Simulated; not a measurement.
# CuMn3N, a composed functional: a self-consistent calculation at fixed positions

Program: an electronic-structure code (development build), plane waves with its own PAW datasets. The cell is a known structure type with other elements put in, then strained and with its atoms displaced. It was generated, and needn't be a real material.

## Input

Lengths are in Å, energies in eV and positions fractional. Keys for the starting density, mixing and convergence are left out.

```yaml
crystal:
  lattice:
    - [4.070666, -0.067266, 0.02157]
    - [-0.067266, 3.955535, -0.047529]
    - [0.02157, -0.047529, 3.969983]
  atoms:
    - { symbol: Cu, position: [0.04554, 0.053063, 0.960677], spin: 1.0 }
    - { symbol: Mn, position: [0.01469, 0.490379, 0.510233], spin: 4.5 }
    - { symbol: Mn, position: [0.448691, 0.009079, 0.471936], spin: 4.5 }
    - { symbol: Mn, position: [0.479553, 0.535669, 0.008797], spin: 4.5 }
    - { symbol: "N", position: [0.463449, 0.449075, 0.453656], spin: 0.0 }
kpoints:
  mp_grid: { grid: [3, 3, 3], shift: [0, 0, 0] }
magnetization:
  spin_polarized: true
scf:
  occupations: { method: fermi_dirac }
hamiltonian:
  pseudopotentials: { kind: paw }
  xc:
    exchange: pbe
    correlation: pbe
    exx: { coeff: 0.144, omega: 0.312 }
basis:
  ecutwfc: 420
```

## Result

The hybrid ran on the mesh above. Its free energy and density were then corrected to a 5×5×5 mesh, by adding the change that a PBE run showed between the two meshes.

- Free energy: -18702.7092 eV per cell, -3740.5418 eV per atom (its zero depends on the PAW datasets)
- Valence electrons: 69
- k-points at the start of the run: 14
- Spin: collinear
- Total spin moment of the cell: about 4.1 μB

Electrons near each atom are the smooth valence density's integral over a sphere (radii in Å: Cu 1.40, Mn 1.40, N 1.02). The spheres may overlap, only waves up to 11 Å⁻¹ are summed, and the values aren't ionic charges. The spin moments are the program's own, from other spheres that don't overlap.

| Atom | Electrons | Spin moment, μB |
|---|---|---|
| Cu 1 | 18.59 | 0.04 |
| Mn 2 | 14.67 | 3.18 |
| Mn 3 | 15.01 | -2.84 |
| Mn 4 | 14.75 | 3.10 |
| N 5 | 5.28 | -0.03 |

Long-wave Fourier components of the smooth valence density, as its integral over the cell times exp(-iG·r), in electrons:

| h k l | d, Å | Re | Im |
|---|---|---|---|
| 1 0 0 | 4.069 | 0.39 | -12.1 |
| 0 0 1 | 3.969 | 0.20 | 0.82 |
| 0 1 0 | 3.953 | -0.01 | -5.34 |
| 1 -1 0 | 2.884 | 7.67 | 1.66 |
| 1 0 1 | 2.856 | 5.95 | 6.78 |
| 0 1 -1 | 2.835 | 5.41 | -2.48 |
| 1 0 -1 | 2.827 | 5.51 | -7.54 |
| 1 1 0 | 2.789 | 4.60 | -9.70 |
| 0 1 1 | 2.768 | 7.19 | 2.19 |
| 1 -1 1 | 2.361 | 33.8 | 8.43 |
| 1 -1 -1 | 2.306 | 34.6 | 2.85 |
| 1 1 -1 | 2.293 | 31.1 | -9.56 |
| 1 1 1 | 2.272 | 34.3 | -4.97 |
| 2 0 0 | 2.034 | 32.7 | -0.17 |

This state isn't known to be the ground state.
